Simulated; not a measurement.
# Tb4Pt2, r2SCAN: a self-consistent calculation at fixed positions

Program: an electronic-structure code (development build), plane waves with its own PAW datasets. The cell is a known structure type with other elements put in, at an estimated volume. It was generated, and needn't be a real material.

## Input

Lengths are in Å, energies in eV and positions fractional. Keys for the starting density, mixing and convergence are left out.

```yaml
crystal:
  lattice:
    - [0.0, 0.0, 5.715692]
    - [3.560736, -3.560736, 2.857846]
    - [3.560736, 3.560736, -2.857846]
  atoms:
    - { symbol: Tb, position: [0.6588, 0.5, 0.8176] }
    - { symbol: Tb, position: [0.1588, 0.1824, 0.5] }
    - { symbol: Tb, position: [0.3412, 0.5, 0.1824] }
    - { symbol: Tb, position: [0.8412, 0.8176, 0.5] }
    - { symbol: Pt, position: [0.25, 0.0, 0.0] }
    - { symbol: Pt, position: [0.75, 0.0, 0.0] }
kpoints:
  mp_grid: { grid: [4, 4, 4], shift: [0.0, 0.5, 0.5] }
magnetization:
  spin_polarized: false
scf:
  occupations: { method: fermi_dirac, width: 0.0389 }
  lower_state_search: standard
hamiltonian:
  pseudopotentials: { kind: paw }
  xc: r2scan
basis:
  ecutwfc: 500
```

## Result

- Free energy: -64883.1901 eV per cell, -10813.8650 eV per atom (its zero depends on the PAW datasets)
- Energy extrapolated to zero smearing: -64883.1362 eV per cell
- Valence electrons: 112
- k-points at the start of the run: 11
- Spin: not polarised

Electrons near each atom are the smooth valence density's integral over a sphere (radii in Å: Tb 1.40, Pt 1.40). The spheres may overlap, only waves up to 11 Å⁻¹ are summed, and the values aren't ionic charges.

| Atom | Electrons |
|---|---|
| Tb 1 | 16.87 |
| Tb 2 | 16.87 |
| Tb 3 | 16.87 |
| Tb 4 | 16.87 |
| Pt 5 | 17.07 |
| Pt 6 | 17.07 |

Long-wave Fourier components of the smooth valence density, as the integral over the cell of the density times exp(-iG·r), in electrons:

| h k l | d, Å | Re | Im |
|---|---|---|---|
| 0 0 1 | 5.036 | 11.7 | 0.00 |
| 0 1 0 | 5.036 | 11.7 | 0.00 |
| 0 1 -1 | 3.561 | 3.74 | 0.00 |
| 0 1 1 | 3.561 | 3.74 | 0.00 |
| 2 1 -1 | 2.858 | 23.7 | 0.00 |
| 1 0 1 | 2.782 | -33.4 | 0.00 |
| 1 1 1 | 2.782 | 33.4 | 0.00 |
| 1 1 -2 | 2.782 | -33.4 | 0.00 |
| 1 -1 0 | 2.782 | 33.4 | 0.00 |
| 1 -1 -1 | 2.782 | -33.4 | 0.00 |
| 1 0 -2 | 2.782 | 33.4 | 0.00 |
| 1 2 0 | 2.782 | -33.4 | 0.00 |
| 1 2 -1 | 2.782 | 33.4 | 0.00 |
| 0 0 2 | 2.518 | 24.7 | 0.00 |

This state isn't known to be the ground state. Spin polarisation was switched off, and a magnetic state may lie much lower.
